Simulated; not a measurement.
# IrCs2F6, r2SCAN: a self-consistent calculation at fixed positions

Program: an electronic-structure code (development build), plane waves with its own PAW datasets. The cell is a known structure type with other elements put in, then strained and with its atoms displaced. It was generated, and needn't be a real material.

## Input

Lengths are in Å, energies in eV and positions fractional. Keys for the starting density, mixing and convergence are left out.

```yaml
crystal:
  lattice:
    - [2.982316, 5.215041, 0.143333]
    - [-2.869801, 5.150081, -0.0073]
    - [0.120921, 0.063047, 4.70972]
  atoms:
    - { symbol: Ir, position: [0.982995, 0.023633, 0.489933] }
    - { symbol: Cs, position: [0.679541, 0.642967, 0.206663] }
    - { symbol: Cs, position: [0.317665, 0.364169, 0.795732] }
    - { symbol: F, position: [0.149812, 0.154539, 0.278717] }
    - { symbol: F, position: [0.662315, 0.185027, 0.256055] }
    - { symbol: F, position: [0.176573, 0.695476, 0.264428] }
    - { symbol: F, position: [0.320351, 0.831469, 0.737585] }
    - { symbol: F, position: [0.833852, 0.856635, 0.704177] }
    - { symbol: F, position: [0.8544, 0.314545, 0.716848] }
kpoints:
  mp_grid: { grid: [4, 4, 4], shift: [0.5, 0.5, 0.0] }
magnetization:
  spin_polarized: false
scf:
  occupations: { method: methfessel_paxton, width: 0.0129 }
  lower_state_search: "off"
hamiltonian:
  pseudopotentials: { kind: paw }
  xc: r2scan
basis:
  ecutwfc: 500
```

## Result

- Free energy: -28181.8763 eV per cell, -3131.3196 eV per atom (its zero depends on the PAW datasets)
- Energy extrapolated to zero smearing: -28181.8763 eV per cell
- Valence electrons: 77
- k-points at the start of the run: 32
- Spin: not polarised

Electrons near each atom are the smooth valence density's integral over a sphere (radii in Å: Ir 1.40, Cs 1.40, F 0.96). The spheres may overlap, only waves up to 11 Å⁻¹ are summed, and the values aren't ionic charges.

| Atom | Electrons |
|---|---|
| Ir 1 | 16.85 |
| Cs 2 | 6.75 |
| Cs 3 | 6.74 |
| F 4 | 6.83 |
| F 5 | 6.72 |
| F 6 | 6.76 |
| F 7 | 6.69 |
| F 8 | 6.77 |
| F 9 | 6.84 |

Long-wave Fourier components of the smooth valence density, as the integral over the cell of the density times exp(-iG·r), in electrons:

| h k l | d, Å | Re | Im |
|---|---|---|---|
| 1 1 0 | 5.180 | 19.2 | -1.51 |
| 1 0 0 | 5.137 | 16.2 | 0.72 |
| 0 1 0 | 5.046 | 14.6 | -2.17 |
| 0 0 1 | 4.704 | -15.6 | -1.13 |
| 1 0 1 | 3.573 | -15.9 | -1.87 |
| 1 1 1 | 3.528 | -11.1 | -1.16 |
| 0 1 -1 | 3.496 | -10.3 | 1.89 |
| 1 1 -1 | 3.439 | -13.6 | 2.77 |
| 0 1 1 | 3.388 | -16.6 | 1.28 |
| 1 0 -1 | 3.374 | -11.3 | -2.29 |
| 2 1 0 | 3.001 | 4.76 | -3.18 |
| 1 2 0 | 2.946 | 4.93 | -0.66 |
| 1 -1 0 | 2.923 | 3.97 | 3.05 |
| 2 2 0 | 2.590 | -8.00 | -0.15 |

This state isn't known to be the ground state.
